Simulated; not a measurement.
# Ag2Cd4Ga2Se8, r2SCAN: a self-consistent calculation at fixed positions

Program: an electronic-structure code (development build), plane waves with its own PAW datasets. The cell is a known structure type with other elements put in, at an estimated volume, with no exact symmetry. It was generated, and needn't be a real material.

## Input

Lengths are in Å, energies in eV and positions fractional. Keys for the starting density, mixing and convergence are left out.

```yaml
crystal:
  lattice:
    - [8.22805295, -0.02791335, -0.00128381]
    - [-0.02379738, 7.05446138, -0.04293271]
    - [-0.00104122, -0.04084128, 6.741874]
  atoms:
    - { symbol: Ag, position: [0.992943, 0.350871, 0.522085] }
    - { symbol: Ag, position: [0.47209, 0.667859, 0.019002] }
    - { symbol: Cd, position: [0.243437, 0.849771, 0.526047] }
    - { symbol: Cd, position: [0.213362, 0.198722, 0.977932] }
    - { symbol: Cd, position: [0.754668, 0.774078, 0.505975] }
    - { symbol: Cd, position: [0.759355, 0.160555, 0.013274] }
    - { symbol: Ga, position: [0.50837, 0.312009, 0.51289] }
    - { symbol: Ga, position: [0.99592, 0.677653, 0.047567] }
    - { symbol: Se, position: [0.261173, 0.154777, 0.390863] }
    - { symbol: Se, position: [0.253697, 0.813792, 0.914709] }
    - { symbol: Se, position: [0.741736, 0.161031, 0.393389] }
    - { symbol: Se, position: [0.781515, 0.830234, 0.904352] }
    - { symbol: Se, position: [0.995875, 0.675795, 0.400882] }
    - { symbol: Se, position: [0.51213, 0.338698, 0.857435] }
    - { symbol: Se, position: [0.489419, 0.633129, 0.348551] }
    - { symbol: Se, position: [0.979306, 0.399354, 0.849461] }
kpoints:
  mp_grid: { grid: [3, 3, 3], shift: [0.5, 0.0, 0.5] }
magnetization:
  spin_polarized: false
scf:
  occupations: { method: fermi_dirac }
  lower_state_search: "off"
hamiltonian:
  pseudopotentials: { kind: paw }
  xc: r2scan
basis:
  ecutwfc: 500
```

## Result

- Free energy: -99692.2376 eV per cell, -6230.7648 eV per atom (its zero depends on the PAW datasets)
- Energy extrapolated to zero smearing: -99692.2375 eV per cell
- Valence electrons: 272
- k-points at the start of the run: 14
- Spin: not polarised

Electrons near each atom are the smooth valence density's integral over a sphere (radii in Å: Ag 1.40, Cd 1.40, Ga 1.40, Se 1.40). The spheres may overlap, only waves up to 11 Å⁻¹ are summed, and the values aren't ionic charges.

| Atom | Electrons |
|---|---|
| Ag 1 | 18.34 |
| Ag 2 | 18.53 |
| Cd 3 | 18.88 |
| Cd 4 | 18.65 |
| Cd 5 | 18.94 |
| Cd 6 | 18.84 |
| Ga 7 | 12.17 |
| Ga 8 | 12.25 |
| Se 9 | 15.21 |
| Se 10 | 15.37 |
| Se 11 | 15.19 |
| Se 12 | 15.24 |
| Se 13 | 15.51 |
| Se 14 | 15.18 |
| Se 15 | 15.31 |
| Se 16 | 15.40 |

Long-wave Fourier components of the smooth valence density, as the integral over the cell of the density times exp(-iG·r), in electrons:

| h k l | d, Å | Re | Im |
|---|---|---|---|
| 1 0 0 | 8.228 | 7.61 | 1.31 |
| 0 1 0 | 7.054 | -6.83 | 5.55 |
| 0 0 1 | 6.742 | -1.25 | 2.69 |
| 1 -1 0 | 5.373 | -3.06 | -2.75 |
| 1 1 0 | 5.338 | 1.89 | -4.99 |
| 1 0 -1 | 5.216 | -9.18 | -9.07 |
| 1 0 1 | 5.214 | -5.35 | 4.22 |
| 0 1 -1 | 4.904 | -8.00 | 0.93 |
| 0 1 1 | 4.844 | 9.58 | -7.22 |
| 1 -1 1 | 4.221 | 8.98 | 14.5 |
| 1 1 -1 | 4.204 | 10.9 | 11.0 |
| 1 -1 -1 | 4.184 | -1.02 | 24.2 |
| 1 1 1 | 4.166 | 15.4 | -2.23 |
| 2 0 0 | 4.114 | -11.3 | 10.2 |

This state isn't known to be the ground state.
